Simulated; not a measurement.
# Zr6Si2C4, r2SCAN: a self-consistent calculation at fixed positions

Program: an electronic-structure code (development build), plane waves with its own PAW datasets. The cell is a known structure type with other elements put in, then strained and with its atoms displaced. It was generated, and needn't be a real material.

## Input

Lengths are in Å, energies in eV and positions fractional. Keys for the starting density, mixing and convergence are left out.

```yaml
crystal:
  lattice:
    - [1.562763, 2.869169, 0.004073]
    - [-1.570563, 2.873673, 0.049828]
    - [-0.263738, 0.179375, 18.38482]
  atoms:
    - { symbol: Zr, position: [0.997008, 0.990876, 0.000576] }
    - { symbol: Zr, position: [0.987383, 0.007859, 0.501339] }
    - { symbol: Zr, position: [0.659706, 0.675263, 0.135925] }
    - { symbol: Zr, position: [0.321986, 0.350932, 0.637583] }
    - { symbol: Zr, position: [0.654274, 0.664755, 0.362913] }
    - { symbol: Zr, position: [0.323952, 0.332437, 0.86778] }
    - { symbol: Si, position: [0.994121, 0.013864, 0.252971] }
    - { symbol: Si, position: [0.99848, 0.998908, 0.749777] }
    - { symbol: C, position: [0.323075, 0.338368, 0.069421] }
    - { symbol: C, position: [0.664965, 0.669815, 0.572567] }
    - { symbol: C, position: [0.328126, 0.337315, 0.429648] }
    - { symbol: C, position: [0.651449, 0.68255, 0.928048] }
kpoints:
  mp_grid: { grid: [7, 6, 1], shift: [0.0, 0.0, 0.0] }
magnetization:
  spin_polarized: false
scf:
  occupations: { method: fermi_dirac }
  lower_state_search: "off"
hamiltonian:
  pseudopotentials: { kind: paw }
  xc: r2scan
basis:
  ecutwfc: 500
```

## Result

- Free energy: -27464.0975 eV per cell, -2288.6748 eV per atom (its zero depends on the PAW datasets)
- Energy extrapolated to zero smearing: -27464.0486 eV per cell
- Valence electrons: 96
- k-points at the start of the run: 22
- Spin: not polarised

Electrons near each atom are the smooth valence density's integral over a sphere (radii in Å: Zr 1.40, Si 1.40, C 1.06). The spheres may overlap, only waves up to 11 Å⁻¹ are summed, and the values aren't ionic charges.

| Atom | Electrons |
|---|---|
| Zr 1 | 10.62 |
| Zr 2 | 10.55 |
| Zr 3 | 10.41 |
| Zr 4 | 10.46 |
| Zr 5 | 10.44 |
| Zr 6 | 10.53 |
| Si 7 | 3.38 |
| Si 8 | 3.34 |
| C 9 | 4.10 |
| C 10 | 4.08 |
| C 11 | 4.05 |
| C 12 | 4.14 |

Long-wave Fourier components of the smooth valence density, as its integral over the cell times exp(-iG·r), in electrons:

| h k l | d, Å | Re | Im |
|---|---|---|---|
| 0 0 1 | 18.377 | 0.30 | 0.00 |
| 0 0 2 | 9.188 | 18.6 | -0.06 |
| 0 0 3 | 6.125 | 0.99 | 0.70 |
| 0 0 4 | 4.594 | -14.1 | 0.30 |
| 0 0 5 | 3.675 | -1.41 | 0.27 |
| 0 0 6 | 3.063 | 10.4 | -0.70 |
| 1 1 0 | 2.871 | -2.60 | 0.24 |
| 1 1 1 | 2.845 | -12.1 | -0.03 |
| 1 1 -1 | 2.828 | 10.3 | 0.63 |
| 1 1 2 | 2.755 | 7.98 | 0.81 |
| 0 1 0 | 2.753 | -2.91 | 0.58 |
| 1 0 0 | 2.747 | -2.72 | -0.34 |
| 0 1 1 | 2.736 | 10.8 | 0.12 |
| 1 1 -2 | 2.726 | 7.02 | 0.96 |

This state isn't known to be the ground state.
